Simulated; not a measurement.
# O6S2, r2SCAN: a self-consistent calculation at fixed positions

Program: an electronic-structure code (development build), plane waves with its own PAW datasets. The cell is a known structure type with other elements put in, at an estimated volume. It was generated, and needn't be a real material.

## Input

Lengths are in Å, energies in eV and positions fractional. Keys for the starting density, mixing and convergence are left out.

```yaml
crystal:
  lattice:
    - [5.719062, 0.0, 0.0]
    - [0.0, 5.719062, 0.0]
    - [0.0, 0.0, 3.853524]
  atoms:
    - { symbol: O, position: [0.25, 0.25, 0.478] }
    - { symbol: O, position: [0.75, 0.75, 0.522] }
    - { symbol: S, position: [0.25, 0.25, 0.9271] }
    - { symbol: S, position: [0.75, 0.75, 0.0729] }
    - { symbol: O, position: [0.0, 0.0, 0.0] }
    - { symbol: O, position: [0.5, 0.0, 0.0] }
    - { symbol: O, position: [0.5, 0.5, 0.0] }
    - { symbol: O, position: [0.0, 0.5, 0.0] }
kpoints:
  mp_grid: { grid: [3, 3, 5], shift: [0.0, 0.0, 0.0] }
magnetization:
  spin_polarized: false
scf:
  occupations: { method: fermi_dirac }
  lower_state_search: "off"
hamiltonian:
  pseudopotentials: { kind: paw }
  xc: r2scan
basis:
  ecutwfc: 500
```

## Result

- Free energy: -5200.3653 eV per cell, -650.0457 eV per atom (its zero depends on the PAW datasets)
- Energy extrapolated to zero smearing: -5200.1855 eV per cell
- Valence electrons: 48
- k-points at the start of the run: 9
- Spin: not polarised

Electrons near each atom are the smooth valence density's integral over a sphere (radii in Å: O 0.95, S 1.32). The spheres may overlap, only waves up to 11 Å⁻¹ are summed, and the values aren't ionic charges.

| Atom | Electrons |
|---|---|
| O 1 | 5.52 |
| O 2 | 5.52 |
| S 3 | 5.36 |
| S 4 | 5.36 |
| O 5 | 5.34 |
| O 6 | 5.34 |
| O 7 | 5.34 |
| O 8 | 5.34 |

Long-wave Fourier components of the smooth valence density, as its integral over the cell times exp(-iG·r), in electrons:

| h k l | d, Å | Re | Im |
|---|---|---|---|
| 1 1 0 | 4.044 | -16.5 | 0.00 |
| 1 -1 0 | 4.044 | 16.5 | 0.00 |
| 0 0 1 | 3.853 | 15.4 | 0.00 |
| 0 1 1 | 3.196 | 0.92 | 0.00 |
| 0 1 -1 | 3.196 | -0.92 | 0.00 |
| 1 0 1 | 3.196 | 0.92 | 0.00 |
| 1 0 -1 | 3.196 | -0.92 | 0.00 |
| 0 2 0 | 2.860 | 4.34 | 0.00 |
| 2 0 0 | 2.860 | 4.34 | 0.00 |
| 1 1 1 | 2.790 | 4.82 | 0.00 |
| 1 1 -1 | 2.790 | 4.82 | 0.00 |
| 1 -1 1 | 2.790 | -4.82 | 0.00 |
| 1 -1 -1 | 2.790 | -4.82 | 0.00 |
| 0 2 1 | 2.296 | 18.4 | 0.00 |

This state isn't known to be the ground state.
